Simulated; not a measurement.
# O2HgSr2, HSE06: a self-consistent calculation at fixed positions

Program: an electronic-structure code (development build), plane waves with its own PAW datasets. The cell is a known structure type with other elements put in, at an estimated volume. It was generated, and needn't be a real material.

## Input

Lengths are in Å, energies in eV and positions fractional. Keys for the starting density, mixing and convergence are left out.

```yaml
crystal:
  lattice:
    - [0.0, 4.050091, 0.0]
    - [4.050091, 0.0, 0.0]
    - [2.025046, 2.025046, -6.754807]
  atoms:
    - { symbol: O, position: [0.136, 0.136, 0.728] }
    - { symbol: O, position: [0.864, 0.864, 0.272] }
    - { symbol: Hg, position: [0.0, 0.0, 0.0] }
    - { symbol: Sr, position: [0.343, 0.343, 0.314] }
    - { symbol: Sr, position: [0.657, 0.657, 0.686] }
kpoints:
  mp_grid: { grid: [3, 3, 2], shift: [0, 0, 0] }
magnetization:
  spin_polarized: false
scf:
  occupations: { method: fermi_dirac, width: 0.0814 }
hamiltonian:
  pseudopotentials: { kind: paw }
  xc: hse06
basis:
  ecutwfc: 420
```

## Result

The hybrid ran on the mesh above. Its free energy and density were then corrected to a 5×5×3 mesh, by adding the change that a PBE run showed between the two meshes.

- Free energy: -22044.8443 eV per cell, -4408.9689 eV per atom (its zero depends on the PAW datasets)
- Valence electrons: 52
- k-points at the start of the run: 8
- Spin: not polarised

Electrons near each atom are the smooth valence density's integral over a sphere (radii in Å: O 0.95, Hg 1.40, Sr 1.40). The spheres may overlap, only waves up to 11 Å⁻¹ are summed, and the values aren't ionic charges.

| Atom | Electrons |
|---|---|
| O 1 | 5.74 |
| O 2 | 5.74 |
| Hg 3 | 19.35 |
| Sr 4 | 7.98 |
| Sr 5 | 7.98 |

Long-wave Fourier components of the smooth valence density, as its integral over the cell times exp(-iG·r), in electrons:

| h k l | d, Å | Re | Im |
|---|---|---|---|
| 0 0 1 | 6.755 | 10.2 | 0.00 |
| 0 1 0 | 3.880 | 14.9 | 0.00 |
| 1 0 0 | 3.880 | 14.9 | 0.00 |
| 0 1 1 | 3.880 | 14.9 | 0.00 |
| 1 0 1 | 3.880 | 14.9 | 0.00 |
| 0 0 2 | 3.377 | -2.74 | 0.00 |
| 0 1 2 | 3.011 | 13.8 | 0.00 |
| 0 1 -1 | 3.011 | 13.8 | 0.00 |
| 1 0 2 | 3.011 | 13.8 | 0.00 |
| 1 0 -1 | 3.011 | 13.8 | 0.00 |
| 1 1 1 | 2.864 | 29.5 | 0.00 |
| 1 -1 0 | 2.864 | 29.5 | 0.00 |
| 1 1 0 | 2.637 | 6.67 | 0.00 |
| 1 -1 1 | 2.637 | 6.68 | 0.00 |

This state isn't known to be the ground state.
